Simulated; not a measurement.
# Ta2V4, PBE: a self-consistent calculation at fixed positions

Program: an electronic-structure code (development build), plane waves with its own PAW datasets. The cell is strained, with displaced atoms. It was generated, and needn't be a real material.

## Input

Lengths are in Å, energies in eV and positions fractional. Keys for the starting density, mixing and convergence are left out.

```yaml
crystal:
  lattice:
    - [-0.0236, 3.627949, 3.604179]
    - [3.614335, -0.018697, 3.599276]
    - [3.612388, 3.6211, -0.016751]
  atoms:
    - { symbol: Ta, position: [0.991333, 0.99267, 0.001997] }
    - { symbol: Ta, position: [0.27795, 0.242309, 0.206355] }
    - { symbol: V, position: [0.568461, 0.627451, 0.625976] }
    - { symbol: V, position: [0.097078, 0.623855, 0.644831] }
    - { symbol: V, position: [0.604033, 0.629998, 0.083884] }
    - { symbol: V, position: [0.555672, 0.155691, 0.680747] }
kpoints:
  mp_grid: { grid: [4, 4, 4], shift: [0.0, 0.0, 0.5] }
magnetization:
  spin_polarized: false
scf:
  occupations: { method: fermi_dirac }
  lower_state_search: "off"
hamiltonian:
  pseudopotentials: { kind: paw }
  xc: pbe
basis:
  ecutwfc: 420
```

## Result

- Free energy: -31513.4458 eV per cell, -5252.2410 eV per atom (its zero depends on the PAW datasets)
- Energy extrapolated to zero smearing: -31513.3269 eV per cell
- Valence electrons: 78
- k-points at the start of the run: 32
- Spin: not polarised

Electrons near each atom are the smooth valence density's integral over a sphere (radii in Å: Ta 1.40, V 1.40). The spheres may overlap, only waves up to 11 Å⁻¹ are summed, and the values aren't ionic charges.

| Atom | Electrons |
|---|---|
| Ta 1 | 11.07 |
| Ta 2 | 11.18 |
| V 3 | 12.63 |
| V 4 | 12.56 |
| V 5 | 12.55 |
| V 6 | 12.71 |

Long-wave Fourier components of the smooth valence density, as its integral over the cell times exp(-iG·r), in electrons:

| h k l | d, Å | Re | Im |
|---|---|---|---|
| 1 0 0 | 4.197 | -11.2 | -0.31 |
| 0 1 0 | 4.189 | -6.25 | 4.88 |
| 0 0 1 | 4.187 | 2.55 | 10.7 |
| 1 1 1 | 4.161 | -6.89 | -4.44 |
| 1 0 1 | 3.634 | -0.02 | -0.60 |
| 0 1 1 | 3.625 | 1.86 | -3.83 |
| 1 1 0 | 3.610 | 0.13 | 1.98 |
| 1 -1 0 | 2.575 | 11.4 | -2.83 |
| 1 0 -1 | 2.566 | 7.71 | 4.65 |
| 0 1 -1 | 2.565 | 10.7 | 1.01 |
| 1 1 2 | 2.557 | 11.0 | -7.81 |
| 2 1 1 | 2.557 | 11.1 | 0.05 |
| 1 2 1 | 2.550 | 10.6 | 4.41 |
| 1 -1 1 | 2.195 | 14.6 | -11.0 |

This state isn't known to be the ground state.
